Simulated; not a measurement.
# Si8Nb8Ir8, r2SCAN: a self-consistent calculation at fixed positions

Program: an electronic-structure code (development build), plane waves with its own PAW datasets. The cell is a slab in vacuum. It was generated, and needn't be a real material.

## Input

Lengths are in Å, energies in eV and positions fractional. Keys for the starting density, mixing and convergence are left out.

```yaml
crystal:
  lattice:
    - [3.936293, 0.0, 0.0]
    - [-0.060682, 9.911359, 0.0]
    - [0.0, 0.0, 25.5946502]
  atoms:
    - { symbol: Si, position: [0.237977, 0.728928, 0.47288007] }
    - { symbol: Si, position: [0.246445, 0.136941, 0.66789935] }
    - { symbol: Si, position: [0.680133, 0.040544, 0.3724524] }
    - { symbol: Si, position: [0.794193, 0.443593, 0.5749875] }
    - { symbol: Si, position: [0.26308, 0.360398, 0.40654369] }
    - { symbol: Si, position: [0.225724, 0.792411, 0.60619432] }
    - { symbol: Si, position: [0.774404, 0.711633, 0.33210065] }
    - { symbol: Si, position: [0.756711, 0.107514, 0.51557742] }
    - { symbol: Nb, position: [0.157956, 0.010715, 0.46278901] }
    - { symbol: Nb, position: [0.188746, 0.451572, 0.64742181] }
    - { symbol: Nb, position: [0.747824, 0.519989, 0.46969754] }
    - { symbol: Nb, position: [0.737129, 0.975967, 0.65341512] }
    - { symbol: Nb, position: [0.230369, 0.874746, 0.33256319] }
    - { symbol: Nb, position: [0.251009, 0.315545, 0.52192735] }
    - { symbol: Nb, position: [0.705395, 0.435378, 0.34568875] }
    - { symbol: Nb, position: [0.702421, 0.826166, 0.53524831] }
    - { symbol: Ir, position: [0.285144, 0.593811, 0.38130387] }
    - { symbol: Ir, position: [0.272982, 0.039584, 0.5738795] }
    - { symbol: Ir, position: [0.74692, 0.237379, 0.44149691] }
    - { symbol: Ir, position: [0.74382, 0.65256, 0.63049064] }
    - { symbol: Ir, position: [0.216869, 0.200327, 0.36067434] }
    - { symbol: Ir, position: [0.134166, 0.606434, 0.53768209] }
    - { symbol: Ir, position: [0.726681, 0.827904, 0.40637855] }
    - { symbol: Ir, position: [0.719257, 0.26292, 0.60654896] }
kpoints:
  mp_grid: { grid: [5, 2, 1], shift: [0.0, 0.0, 0.0] }
magnetization:
  spin_polarized: false
scf:
  occupations: { method: fermi_dirac }
  lower_state_search: "off"
hamiltonian:
  pseudopotentials: { kind: paw }
  xc: r2scan
efield:
  axis: 3
  dipole_correction: true
basis:
  ecutwfc: 500
```

## Result

- Free energy: -137209.3148 eV per cell, -5717.0548 eV per atom (its zero depends on the PAW datasets)
- Energy extrapolated to zero smearing: -137209.0029 eV per cell
- Valence electrons: 272
- k-points at the start of the run: 6
- Spin: not polarised

Electrons near each atom are the smooth valence density's integral over a sphere (radii in Å: Si 1.40, Nb 1.40, Ir 1.40). The spheres may overlap, only waves up to 11 Å⁻¹ are summed, and the values aren't ionic charges.

| Atom | Electrons |
|---|---|
| Si 1 | 4.12 |
| Si 2 | 3.35 |
| Si 3 | 3.77 |
| Si 4 | 4.97 |
| Si 5 | 4.92 |
| Si 6 | 3.67 |
| Si 7 | 3.92 |
| Si 8 | 4.09 |
| Nb 9 | 11.31 |
| Nb 10 | 11.12 |
| Nb 11 | 11.27 |
| Nb 12 | 11.15 |
| Nb 13 | 11.29 |
| Nb 14 | 11.21 |
| Nb 15 | 11.30 |
| Nb 16 | 11.25 |
| Ir 17 | 16.17 |
| Ir 18 | 16.08 |
| Ir 19 | 16.27 |
| Ir 20 | 16.02 |
| Ir 21 | 16.30 |
| Ir 22 | 16.57 |
| Ir 23 | 16.28 |
| Ir 24 | 16.29 |

Long-wave Fourier components of the smooth valence density, as its integral over the cell times exp(-iG·r), in electrons:

| h k l | d, Å | Re | Im |
|---|---|---|---|
| 0 0 1 | 25.595 | -213 | -8.32 |
| 0 0 2 | 12.797 | 79.2 | 7.02 |
| 0 1 0 | 9.911 | -6.01 | -2.14 |
| 0 1 1 | 9.243 | 7.77 | 3.29 |
| 0 1 -1 | 9.243 | 2.40 | 2.53 |
| 0 0 3 | 8.532 | 35.0 | 3.01 |
| 0 1 2 | 7.836 | -3.60 | -3.98 |
| 0 1 -2 | 7.836 | -0.43 | -3.40 |
| 0 1 3 | 6.466 | -4.34 | 2.00 |
| 0 1 -3 | 6.466 | -0.28 | 2.25 |
| 0 0 4 | 6.399 | -68.6 | -12.0 |
| 0 1 4 | 5.376 | 8.56 | 1.99 |
| 0 1 -4 | 5.376 | -0.73 | 0.85 |
| 0 0 5 | 5.119 | 32.8 | 12.2 |

This state isn't known to be the ground state.
